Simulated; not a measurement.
# Ir6Ti2, a composed functional: a self-consistent calculation at fixed positions

Program: an electronic-structure code (development build), plane waves with its own PAW datasets. The cell is strained, with displaced atoms. It was generated, and needn't be a real material.

## Input

Lengths are in Å, energies in eV and positions fractional. Keys for the starting density, mixing and convergence are left out.

```yaml
crystal:
  lattice:
    - [7.612886, -0.004262, 0.117589]
    - [-0.002131, 3.730125, 0.013528]
    - [0.058794, 0.013528, 3.940625]
  atoms:
    - { symbol: Ir, position: [0.01188, 0.486256, 0.499492] }
    - { symbol: Ir, position: [0.493304, 0.495406, 0.498912] }
    - { symbol: Ir, position: [0.251661, 0.02034, 0.443365] }
    - { symbol: Ir, position: [0.749155, 0.947096, 0.487454] }
    - { symbol: Ir, position: [0.243495, 0.464928, 0.042761] }
    - { symbol: Ir, position: [0.731194, 0.486588, 0.966574] }
    - { symbol: Ti, position: [0.959493, 0.025287, 0.995289] }
    - { symbol: Ti, position: [0.506034, 0.946791, 0.038592] }
kpoints:
  mp_grid: { grid: [3, 5, 5], shift: [0.0, 0.0, 0.0] }
magnetization:
  spin_polarized: false
scf:
  occupations: { method: fermi_dirac }
  lower_state_search: "off"
hamiltonian:
  pseudopotentials: { kind: paw }
  xc:
    exchange: { pbe: { weight: 1.0, kappa: 0.668, mu: 0.2794 } }
    correlation: pbe
basis:
  ecutwfc: 420
```

## Result

- Free energy: -77133.0966 eV per cell, -9641.6371 eV per atom (its zero depends on the PAW datasets)
- Energy extrapolated to zero smearing: -77133.0058 eV per cell
- Valence electrons: 126
- k-points at the start of the run: 38
- Spin: not polarised

Electrons near each atom are the smooth valence density's integral over a sphere (radii in Å: Ir 1.40, Ti 1.40). The spheres may overlap, only waves up to 11 Å⁻¹ are summed, and the values aren't ionic charges.

| Atom | Electrons |
|---|---|
| Ir 1 | 16.33 |
| Ir 2 | 16.39 |
| Ir 3 | 16.53 |
| Ir 4 | 16.40 |
| Ir 5 | 16.47 |
| Ir 6 | 16.43 |
| Ti 7 | 11.46 |
| Ti 8 | 11.63 |

Long-wave Fourier components of the smooth valence density, as the integral over the cell of the density times exp(-iG·r), in electrons:

| h k l | d, Å | Re | Im |
|---|---|---|---|
| 1 0 0 | 7.610 | -1.82 | 1.28 |
| 0 0 1 | 3.939 | -7.18 | -7.98 |
| 2 0 0 | 3.805 | -7.70 | -0.88 |
| 0 1 0 | 3.730 | -7.65 | -1.14 |
| 1 0 1 | 3.542 | -9.23 | 5.06 |
| 1 0 -1 | 3.456 | 7.63 | 1.18 |
| 1 -1 0 | 3.351 | 7.16 | 7.37 |
| 1 1 0 | 3.348 | -5.52 | -1.62 |
| 2 0 1 | 2.779 | -5.35 | 3.46 |
| 0 1 1 | 2.718 | -3.21 | -6.94 |
| 0 1 -1 | 2.699 | -3.25 | 2.21 |
| 2 0 -1 | 2.696 | -5.26 | -2.28 |
| 2 -1 0 | 2.665 | -5.74 | 4.99 |
| 2 1 0 | 2.662 | -5.12 | 7.28 |

This state isn't known to be the ground state.
